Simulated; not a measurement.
# O4Rh2, PBE: a self-consistent calculation at fixed positions

Program: an electronic-structure code (development build), plane waves with its own PAW datasets. The cell is strained, with displaced atoms. It was generated, and needn't be a real material.

## Input

Lengths are in Å, energies in eV and positions fractional. Keys for the starting density, mixing and convergence are left out.

```yaml
crystal:
  lattice:
    - [4.355006, 0.054519, 0.022988]
    - [0.054519, 4.300399, -0.003895]
    - [0.015824, -0.002681, 2.991909]
  atoms:
    - { symbol: O, position: [0.302614, 0.318346, 0.01613] }
    - { symbol: O, position: [0.167636, 0.813198, 0.489439] }
    - { symbol: O, position: [0.669193, 0.694293, 0.99086] }
    - { symbol: O, position: [0.796517, 0.208909, 0.481523] }
    - { symbol: Rh, position: [0.001522, 0.021177, 0.995722], spin: 1, spin_axis: [-0.76851, -0.50182, 0.39696] }
    - { symbol: Rh, position: [0.499384, 0.498896, 0.486711], spin: 1, spin_axis: [0.47917, -0.16612, 0.86186] }
kpoints:
  mp_grid: { grid: [4, 4, 6], shift: [0.5, 0.0, 0.5] }
magnetization:
  noncollinear: true
  spin_orbit: false
scf:
  occupations: { method: fermi_dirac }
hamiltonian:
  pseudopotentials: { kind: paw }
  xc: pbe
basis:
  ecutwfc: 420
```

## Result

- Free energy: -15069.0113 eV per cell, -2511.5019 eV per atom (its zero depends on the PAW datasets)
- Energy extrapolated to zero smearing: -15068.9622 eV per cell
- Valence electrons: 58
- k-points at the start of the run: 48
- Spin: spinor wavefunctions, with every site's spin moment under 0.01 μB

Electrons near each atom are the smooth valence density's integral over a sphere (radii in Å: O 0.95, Rh 1.40). The spheres may overlap, only waves up to 11 Å⁻¹ are summed, and the values aren't ionic charges.

| Atom | Electrons |
|---|---|
| O 1 | 5.87 |
| O 2 | 5.84 |
| O 3 | 5.81 |
| O 4 | 5.91 |
| Rh 5 | 17.59 |
| Rh 6 | 17.92 |

Long-wave Fourier components of the smooth valence density, as its integral over the cell times exp(-iG·r), in electrons:

| h k l | d, Å | Re | Im |
|---|---|---|---|
| 1 0 0 | 4.354 | -0.14 | -0.09 |
| 0 1 0 | 4.299 | -0.71 | -1.87 |
| 1 1 0 | 3.099 | 24.1 | -1.34 |
| 1 -1 0 | 3.021 | 23.3 | 1.19 |
| 0 0 1 | 2.992 | 0.08 | -1.58 |
| 1 0 1 | 2.478 | 11.1 | 0.11 |
| 0 1 -1 | 2.458 | 12.8 | -1.65 |
| 1 0 -1 | 2.454 | 11.7 | -1.35 |
| 0 1 1 | 2.453 | 11.3 | 0.01 |
| 2 0 0 | 2.177 | 6.20 | -1.89 |
| 1 1 1 | 2.159 | -10.7 | -2.59 |
| 0 2 0 | 2.150 | 4.74 | -0.75 |
| 1 1 -1 | 2.146 | -11.5 | -0.77 |
| 1 -1 1 | 2.135 | 11.2 | 2.56 |

This state isn't known to be the ground state.
